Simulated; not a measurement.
# Bi2Pt2, r2SCAN: a self-consistent calculation at fixed positions

Program: an electronic-structure code (development build), plane waves with its own PAW datasets. The cell is a known structure type with other elements put in, at an estimated volume. It was generated, and needn't be a real material.

## Input

Lengths are in Å, energies in eV and positions fractional. Keys for the starting density, mixing and convergence are left out.

```yaml
crystal:
  lattice:
    - [4.232707, 0.0, 0.0]
    - [-2.116353, 3.665634, 0.0]
    - [0.0, 0.0, 5.693641]
  atoms:
    - { symbol: Bi, position: [0.33333, 0.66667, 0.25] }
    - { symbol: Bi, position: [0.66666, 0.33333, 0.75] }
    - { symbol: Pt, position: [0.0, 0.0, 0.0] }
    - { symbol: Pt, position: [0.0, 0.0, 0.5] }
kpoints:
  mp_grid: { grid: [5, 5, 3], shift: [0.0, 0.0, 0.0] }
magnetization:
  spin_polarized: false
scf:
  occupations: { method: gaussian, width: 0.0664 }
  lower_state_search: "off"
hamiltonian:
  pseudopotentials: { kind: paw }
  xc: r2scan
basis:
  ecutwfc: 500
```

## Result

- Free energy: -49896.6656 eV per cell, -12474.1664 eV per atom (its zero depends on the PAW datasets)
- Energy extrapolated to zero smearing: -49896.6619 eV per cell
- Valence electrons: 66
- k-points at the start of the run: 10
- Spin: not polarised

Electrons near each atom are the smooth valence density's integral over a sphere (radii in Å: Bi 1.40, Pt 1.40). The spheres may overlap, only waves up to 11 Å⁻¹ are summed, and the values aren't ionic charges.

| Atom | Electrons |
|---|---|
| Bi 1 | 12.90 |
| Bi 2 | 12.90 |
| Pt 3 | 17.11 |
| Pt 4 | 17.11 |

Long-wave Fourier components of the smooth valence density, as its integral over the cell times exp(-iG·r), in electrons:

| h k l | d, Å | Re | Im |
|---|---|---|---|
| 1 -1 0 | 3.666 | 16.0 | 0.00 |
| 0 1 0 | 3.666 | 16.0 | 0.00 |
| 1 0 0 | 3.666 | 16.0 | 0.00 |
| 0 1 1 | 3.082 | 14.0 | 0.00 |
| 0 1 -1 | 3.082 | -14.0 | 0.00 |
| 1 0 1 | 3.082 | -14.0 | 0.00 |
| 1 0 -1 | 3.082 | 14.0 | 0.00 |
| 1 -1 1 | 3.082 | 14.0 | 0.00 |
| 1 -1 -1 | 3.082 | -14.0 | 0.00 |
| 0 0 2 | 2.847 | 5.96 | 0.00 |
| 0 1 2 | 2.248 | 20.8 | 0.00 |
| 0 1 -2 | 2.248 | 20.8 | 0.00 |
| 1 0 2 | 2.248 | 20.8 | 0.00 |
| 1 0 -2 | 2.248 | 20.8 | 0.00 |

This state isn't known to be the ground state.
